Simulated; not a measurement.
# Rh2Ce, a composed functional: a self-consistent calculation at fixed positions

Program: an electronic-structure code (development build), plane waves with its own PAW datasets. The cell is a crystal's, with a point defect. It was generated, and needn't be a real material.

## Input

Lengths are in Å, energies in eV and positions fractional. Keys for the starting density, mixing and convergence are left out.

```yaml
crystal:
  lattice:
    - [4.017439, 0.097436, 0.013254]
    - [0.097436, 4.308825, 0.001124]
    - [0.013254, 0.001124, 4.152257]
  atoms:
    - { symbol: Rh, position: [0.947753, 0.484695, 0.503777], spin: 1.0 }
    - { symbol: Rh, position: [0.45183, 0.938246, 0.49128], spin: 1.0 }
    - { symbol: Ce, position: [0.973709, 0.017014, 0.057618], spin: 1.0 }
kpoints:
  mp_grid: { grid: [3, 3, 3], shift: [0, 0, 0] }
magnetization:
  spin_polarized: true
scf:
  occupations: { method: fermi_dirac, width: 0.1123 }
hamiltonian:
  pseudopotentials: { kind: paw }
  xc:
    exchange: pbe
    correlation: pbe
    exx: { coeff: 0.122, omega: 0.282 }
basis:
  ecutwfc: 420
```

## Result

The hybrid ran on the mesh above. Its free energy and density were then corrected to a 5×4×4 mesh, by adding the change that a PBE run showed between the two meshes.

- Free energy: -19385.3810 eV per cell, -6461.7937 eV per atom (its zero depends on the PAW datasets)
- Valence electrons: 46
- k-points at the start of the run: 14
- Spin: collinear, with every site's spin moment under 0.01 μB

Electrons near each atom are the smooth valence density's integral over a sphere (radii in Å: Rh 1.40, Ce 1.40). The spheres may overlap, only waves up to 11 Å⁻¹ are summed, and the values aren't ionic charges.

| Atom | Electrons |
|---|---|
| Rh 1 | 16.14 |
| Rh 2 | 16.23 |
| Ce 3 | 9.41 |

Long-wave Fourier components of the smooth valence density, as its integral over the cell times exp(-iG·r), in electrons:

| h k l | d, Å | Re | Im |
|---|---|---|---|
| 0 1 0 | 4.305 | 6.15 | 3.00 |
| 0 0 1 | 4.152 | -20.0 | -2.95 |
| 1 0 0 | 4.014 | 6.46 | 1.38 |
| 1 1 0 | 3.007 | -13.5 | -11.0 |
| 0 1 1 | 2.989 | 4.94 | -5.85 |
| 0 1 -1 | 2.988 | 4.76 | -1.02 |
| 1 0 1 | 2.895 | 3.90 | -0.34 |
| 1 0 -1 | 2.877 | 3.85 | 1.09 |
| 1 -1 0 | 2.870 | -16.2 | -0.37 |
| 1 1 1 | 2.441 | 17.2 | 8.49 |
| 1 1 -1 | 2.430 | 17.5 | 10.1 |
| 1 -1 1 | 2.366 | 19.3 | 1.31 |
| 1 -1 -1 | 2.356 | 18.5 | 2.48 |
| 0 2 0 | 2.153 | 14.7 | 6.26 |

This state isn't known to be the ground state. An open f shell has many self-consistent states, and a run often ends in a higher one.
